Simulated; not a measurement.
# SmS, r2SCAN with spin-orbit coupling: a self-consistent calculation at fixed positions

Program: an electronic-structure code (development build), plane waves with its own PAW datasets. The cell matches entry 1538686 of the Crystallography Open Database, at 1.044 times its volume per atom.

## Input

Lengths are in Å, energies in eV and positions fractional. Keys for the starting density, mixing and convergence are left out.

```yaml
crystal:
  lattice:
    - [0.0, 2.982193, 2.982193]
    - [2.982193, 0.0, 2.982193]
    - [2.982193, 2.982193, 0.0]
  atoms:
    - { symbol: Sm, position: [0.5, 0.5, 0.5], spin: 5, spin_axis: [0.70711, 0.70711, 0.0] }
    - { symbol: S, position: [0.0, 0.0, 0.0] }
kpoints:
  mp_grid: { grid: [5, 5, 5], shift: [0.0, 0.0, 0.0] }
magnetization:
  noncollinear: true
  spin_orbit: true
scf:
  occupations: { method: fermi_dirac }
hamiltonian:
  pseudopotentials: { kind: paw_fr }
  xc: r2scan
basis:
  ecutwfc: 500
```

## Result

- Free energy: -9151.2685 eV per cell, -4575.6343 eV per atom (its zero depends on the PAW datasets)
- Energy extrapolated to zero smearing: -9151.2377 eV per cell
- Valence electrons: 22
- k-points at the start of the run: 27
- Spin: spinor wavefunctions
- Total spin moment of the cell: about (4.2, 4.2, 0.0) μB

Electrons near each atom are the smooth valence density's integral over a sphere (radii in Å: Sm 1.40, S 1.32). The spheres may overlap, only waves up to 11 Å⁻¹ are summed, and the values aren't ionic charges. The spin moments are the program's own, under a smooth weight round each atom that overlaps its neighbours', so an atom can show some of a neighbour's spin and they needn't add up to the total.

| Atom | Electrons | Spin moment (x, y, z), μB |
|---|---|---|
| Sm 1 | 13.70 | 3.81, 3.81, 0.00 |
| S 2 | 5.39 | -0.03, -0.03, 0.00 |

Long-wave Fourier components of the smooth valence density, as its integral over the cell times exp(-iG·r), in electrons:

| h k l | d, Å | Re | Im |
|---|---|---|---|
| 1 1 1 | 3.443 | -6.55 | 0.00 |
| 0 0 1 | 3.443 | -6.55 | 0.00 |
| 0 1 0 | 3.443 | -6.55 | 0.00 |
| 1 0 0 | 3.443 | -6.55 | 0.00 |
| 0 1 1 | 2.982 | 11.4 | 0.00 |
| 1 0 1 | 2.982 | 11.4 | 0.00 |
| 1 1 0 | 2.982 | 11.4 | 0.00 |
| 1 1 2 | 2.109 | 6.68 | 0.00 |
| 1 -1 0 | 2.109 | 6.69 | 0.00 |
| 0 1 -1 | 2.109 | 6.68 | 0.00 |
| 1 0 -1 | 2.109 | 6.68 | 0.00 |
| 1 2 1 | 2.109 | 6.68 | 0.00 |
| 2 1 1 | 2.109 | 6.68 | 0.00 |
| 0 1 2 | 1.798 | -3.94 | 0.00 |

This state isn't known to be the ground state. An open f shell has many self-consistent states, and a run often ends in a higher one.
